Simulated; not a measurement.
# InNSc3, PBE: a self-consistent calculation at fixed positions

Program: an electronic-structure code (development build), plane waves with its own PAW datasets. The cell is a slab in vacuum. It was generated, and needn't be a real material.

## Input

Lengths are in Å, energies in eV and positions fractional. Keys for the starting density, mixing and convergence are left out.

```yaml
crystal:
  lattice:
    - [4.537251, 0.0, 0.0]
    - [0.008411, 6.383698, 0.0]
    - [0.0, 0.0, 15.722171]
  atoms:
    - { symbol: In, position: [0.988743, 0.885575, 0.04809] }
    - { symbol: "N", position: [0.511527, 0.370874, 0.050123] }
    - { symbol: Sc, position: [0.522519, 0.114762, 0.159116] }
    - { symbol: Sc, position: [0.993334, 0.371846, 0.052401] }
    - { symbol: Sc, position: [0.506242, 0.634714, 0.150587] }
kpoints:
  mp_grid: { grid: [4, 3, 1], shift: [0.5, 0.5, 0.0] }
magnetization:
  spin_polarized: false
scf:
  occupations: { method: fermi_dirac }
  lower_state_search: "off"
hamiltonian:
  pseudopotentials: { kind: paw }
  xc: pbe
basis:
  ecutwfc: 420
```

## Result

- Free energy: -12388.1249 eV per cell, -2477.6250 eV per atom (its zero depends on the PAW datasets)
- Energy extrapolated to zero smearing: -12388.0320 eV per cell
- Valence electrons: 51
- k-points at the start of the run: 6
- Spin: not polarised

Electrons near each atom are the smooth valence density's integral over a sphere (radii in Å: In 1.40, N 1.02, Sc 1.40). The spheres may overlap, only waves up to 11 Å⁻¹ are summed, and the values aren't ionic charges.

| Atom | Electrons |
|---|---|
| In 1 | 11.42 |
| N 2 | 4.66 |
| Sc 3 | 9.37 |
| Sc 4 | 9.47 |
| Sc 5 | 9.39 |

Long-wave Fourier components of the smooth valence density, as its integral over the cell times exp(-iG·r), in electrons:

| h k l | d, Å | Re | Im |
|---|---|---|---|
| 0 0 1 | 15.722 | 39.1 | -26.4 |
| 0 0 2 | 7.861 | 14.3 | -34.1 |
| 0 1 0 | 6.384 | -0.36 | -1.84 |
| 0 1 1 | 5.915 | -1.42 | -1.94 |
| 0 1 -1 | 5.915 | -0.29 | -1.44 |
| 0 0 3 | 5.241 | -3.17 | -23.6 |
| 0 1 2 | 4.955 | -2.43 | -0.95 |
| 0 1 -2 | 4.955 | -0.65 | -2.03 |
| 1 0 0 | 4.537 | -2.37 | 2.87 |
| 1 0 1 | 4.359 | 5.26 | 10.7 |
| 1 0 -1 | 4.359 | 2.01 | -6.49 |
| 0 1 3 | 4.051 | -2.38 | 0.45 |
| 0 1 -3 | 4.051 | 0.11 | -3.40 |
| 0 0 4 | 3.930 | -5.03 | -9.74 |

This state isn't known to be the ground state.
